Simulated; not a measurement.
# Zn2F4, r2SCAN: a self-consistent calculation at fixed positions

Program: an electronic-structure code (development build), plane waves with its own PAW datasets. The cell is a slab in vacuum. It was generated, and needn't be a real material.

## Input

Lengths are in Å, energies in eV and positions fractional. Keys for the starting density, mixing and convergence are left out.

```yaml
crystal:
  lattice:
    - [4.518219, 0.0, 0.0]
    - [0.092968, 3.136804, 0.0]
    - [0.0, 0.0, 20.5089532]
  atoms:
    - { symbol: Zn, position: [0.032794, 0.004579, 0.41445314] }
    - { symbol: Zn, position: [0.515119, 0.531399, 0.5293136] }
    - { symbol: F, position: [0.350565, 0.922839, 0.49814763] }
    - { symbol: F, position: [0.747405, 0.539721, 0.44849473] }
    - { symbol: F, position: [0.697195, 0.997436, 0.57447467] }
    - { symbol: F, position: [0.245758, 0.415884, 0.58554686] }
kpoints:
  mp_grid: { grid: [4, 6, 1], shift: [0.5, 0.0, 0.0] }
magnetization:
  spin_polarized: false
scf:
  occupations: { method: fermi_dirac, width: 0.0148 }
  lower_state_search: "off"
hamiltonian:
  pseudopotentials: { kind: paw }
  xc: r2scan
efield:
  axis: 3
  dipole_correction: true
basis:
  ecutwfc: 500
```

## Result

- Free energy: -9885.5633 eV per cell, -1647.5939 eV per atom (its zero depends on the PAW datasets)
- Energy extrapolated to zero smearing: -9885.5595 eV per cell
- Valence electrons: 52
- k-points at the start of the run: 12
- Spin: not polarised

Electrons near each atom are the smooth valence density's integral over a sphere (radii in Å: Zn 1.40, F 0.96). The spheres may overlap, only waves up to 11 Å⁻¹ are summed, and the values aren't ionic charges.

| Atom | Electrons |
|---|---|
| Zn 1 | 10.83 |
| Zn 2 | 13.71 |
| F 3 | 6.93 |
| F 4 | 6.72 |
| F 5 | 6.66 |
| F 6 | 6.67 |

Long-wave Fourier components of the smooth valence density, as its integral over the cell times exp(-iG·r), in electrons:

| h k l | d, Å | Re | Im |
|---|---|---|---|
| 0 0 1 | 20.509 | -47.6 | 0.64 |
| 0 0 2 | 10.255 | 35.8 | -1.46 |
| 0 0 3 | 6.836 | -20.0 | 2.43 |
| 0 0 4 | 5.127 | 4.60 | -3.35 |
| 1 0 0 | 4.516 | -5.79 | -0.28 |
| 1 0 1 | 4.411 | 8.03 | -7.35 |
| 1 0 -1 | 4.411 | 5.47 | 7.48 |
| 1 0 2 | 4.133 | -11.5 | 13.3 |
| 1 0 -2 | 4.133 | -6.91 | -12.6 |
| 0 0 5 | 4.102 | 6.87 | 4.00 |
| 1 0 3 | 3.768 | 15.0 | -15.9 |
| 1 0 -3 | 3.768 | 9.26 | 14.8 |
| 0 0 6 | 3.418 | -12.5 | -4.32 |
| 1 0 4 | 3.389 | -17.2 | 14.5 |

This state isn't known to be the ground state.
